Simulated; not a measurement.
# AuLu, PBE: a self-consistent calculation at fixed positions

Program: an electronic-structure code (development build), plane waves with its own PAW datasets. The cell is a known structure type with other elements put in, then strained and with its atoms displaced. It was generated, and needn't be a real material.

## Input

Lengths are in Å, energies in eV and positions fractional. Keys for the starting density, mixing and convergence are left out.

```yaml
crystal:
  lattice:
    - [3.432475, -0.002775, -0.064541]
    - [-0.002775, 3.35843, 0.001676]
    - [-0.064541, 0.001676, 3.562234]
  atoms:
    - { symbol: Au, position: [0.973716, 0.974962, 0.984541] }
    - { symbol: Lu, position: [0.454516, 0.472603, 0.472677] }
kpoints:
  mp_grid: { grid: [5, 5, 5], shift: [0.0, 0.0, 0.5] }
magnetization:
  spin_polarized: false
scf:
  occupations: { method: fermi_dirac }
  lower_state_search: "off"
hamiltonian:
  pseudopotentials: { kind: paw }
  xc: pbe
basis:
  ecutwfc: 420
```

## Result

- Free energy: -27883.3876 eV per cell, -13941.6938 eV per atom (its zero depends on the PAW datasets)
- Energy extrapolated to zero smearing: -27883.3733 eV per cell
- Valence electrons: 44
- k-points at the start of the run: 63
- Spin: not polarised

Electrons near each atom are the smooth valence density's integral over a sphere (radii in Å: Au 1.40, Lu 1.40). The spheres may overlap, only waves up to 11 Å⁻¹ are summed, and the values aren't ionic charges.

| Atom | Electrons |
|---|---|
| Au 1 | 17.98 |
| Lu 2 | 22.94 |

Long-wave Fourier components of the smooth valence density, as its integral over the cell times exp(-iG·r), in electrons:

| h k l | d, Å | Re | Im |
|---|---|---|---|
| 0 0 1 | 3.560 | -5.17 | -1.92 |
| 1 0 0 | 3.431 | -4.82 | -3.07 |
| 0 1 0 | 3.358 | -5.28 | -1.11 |
| 1 0 -1 | 2.517 | 24.9 | 2.40 |
| 0 1 1 | 2.444 | 23.2 | 7.40 |
| 0 1 -1 | 2.442 | 24.3 | 0.57 |
| 1 0 1 | 2.426 | 22.3 | 8.97 |
| 1 -1 0 | 2.402 | 23.8 | 1.74 |
| 1 1 0 | 2.398 | 21.9 | 9.42 |
| 1 -1 -1 | 2.016 | -5.69 | 0.11 |
| 1 1 -1 | 2.013 | -5.34 | -2.02 |
| 1 -1 1 | 1.967 | -5.19 | -2.78 |
| 1 1 1 | 1.966 | -3.86 | -4.55 |
| 0 0 2 | 1.780 | 15.8 | 4.77 |

This state isn't known to be the ground state.
